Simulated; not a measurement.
# Na2N2O5, r2SCAN: a self-consistent calculation at fixed positions

Program: an electronic-structure code (development build), plane waves with its own PAW datasets. The cell is a crystal's, with a point defect. It was generated, and needn't be a real material.

## Input

Lengths are in Å, energies in eV and positions fractional. Keys for the starting density, mixing and convergence are left out.

```yaml
crystal:
  lattice:
    - [5.026934, -0.007789, -0.00921]
    - [-2.520212, 4.356964, 0.002342]
    - [-2.525901, 1.452025, 5.553997]
  atoms:
    - { symbol: Na, position: [0.986653, 0.008324, 0.990204] }
    - { symbol: Na, position: [0.494295, 0.508938, 0.494112] }
    - { symbol: "N", position: [0.249154, 0.743213, 0.760486] }
    - { symbol: "N", position: [0.7589, 0.248135, 0.255537] }
    - { symbol: O, position: [0.494033, 0.739077, 0.755455] }
    - { symbol: O, position: [0.243377, 0.988844, 0.75668] }
    - { symbol: O, position: [0.503398, 0.25454, 0.246386] }
    - { symbol: O, position: [0.75559, 0.999775, 0.2578] }
    - { symbol: O, position: [0.979168, 0.508128, 0.231799] }
kpoints:
  mp_grid: { grid: [4, 4, 3], shift: [0.5, 0.5, 0.5] }
magnetization:
  spin_polarized: false
scf:
  occupations: { method: fermi_dirac }
  lower_state_search: "off"
hamiltonian:
  pseudopotentials: { kind: paw }
  xc: r2scan
basis:
  ecutwfc: 500
```

## Result

- Free energy: -6584.8833 eV per cell, -731.6537 eV per atom (its zero depends on the PAW datasets)
- Energy extrapolated to zero smearing: -6584.8833 eV per cell
- Valence electrons: 58
- k-points at the start of the run: 24
- Spin: not polarised

Electrons near each atom are the smooth valence density's integral over a sphere (radii in Å: Na 1.40, N 1.02, O 0.95). The spheres may overlap, only waves up to 11 Å⁻¹ are summed, and the values aren't ionic charges.

| Atom | Electrons |
|---|---|
| Na 1 | 8.33 |
| Na 2 | 8.30 |
| N 3 | 6.02 |
| N 4 | 6.84 |
| O 5 | 5.98 |
| O 6 | 6.00 |
| O 7 | 5.97 |
| O 8 | 6.05 |
| O 9 | 6.09 |

Long-wave Fourier components of the smooth valence density, as its integral over the cell times exp(-iG·r), in electrons:

| h k l | d, Å | Re | Im |
|---|---|---|---|
| 0 0 1 | 5.550 | 1.06 | -5.19 |
| 1 -1 -1 | 4.220 | 0.16 | -5.01 |
| 0 1 0 | 4.213 | 4.45 | 0.90 |
| 1 0 0 | 4.203 | -4.57 | 0.69 |
| 1 0 -1 | 3.860 | -3.19 | 4.36 |
| 1 -1 0 | 3.858 | 2.70 | 1.08 |
| 0 1 1 | 3.856 | -3.33 | 4.85 |
| 1 -1 -2 | 3.014 | 24.1 | 0.31 |
| 0 1 -1 | 3.010 | 27.5 | -4.90 |
| 1 0 1 | 3.001 | 29.1 | -3.52 |
| 0 0 2 | 2.775 | -13.8 | 1.78 |
| 1 0 -2 | 2.648 | 3.31 | 0.63 |
| 0 1 2 | 2.644 | -4.13 | 1.34 |
| 1 -1 1 | 2.643 | -1.29 | 3.62 |

This state isn't known to be the ground state.
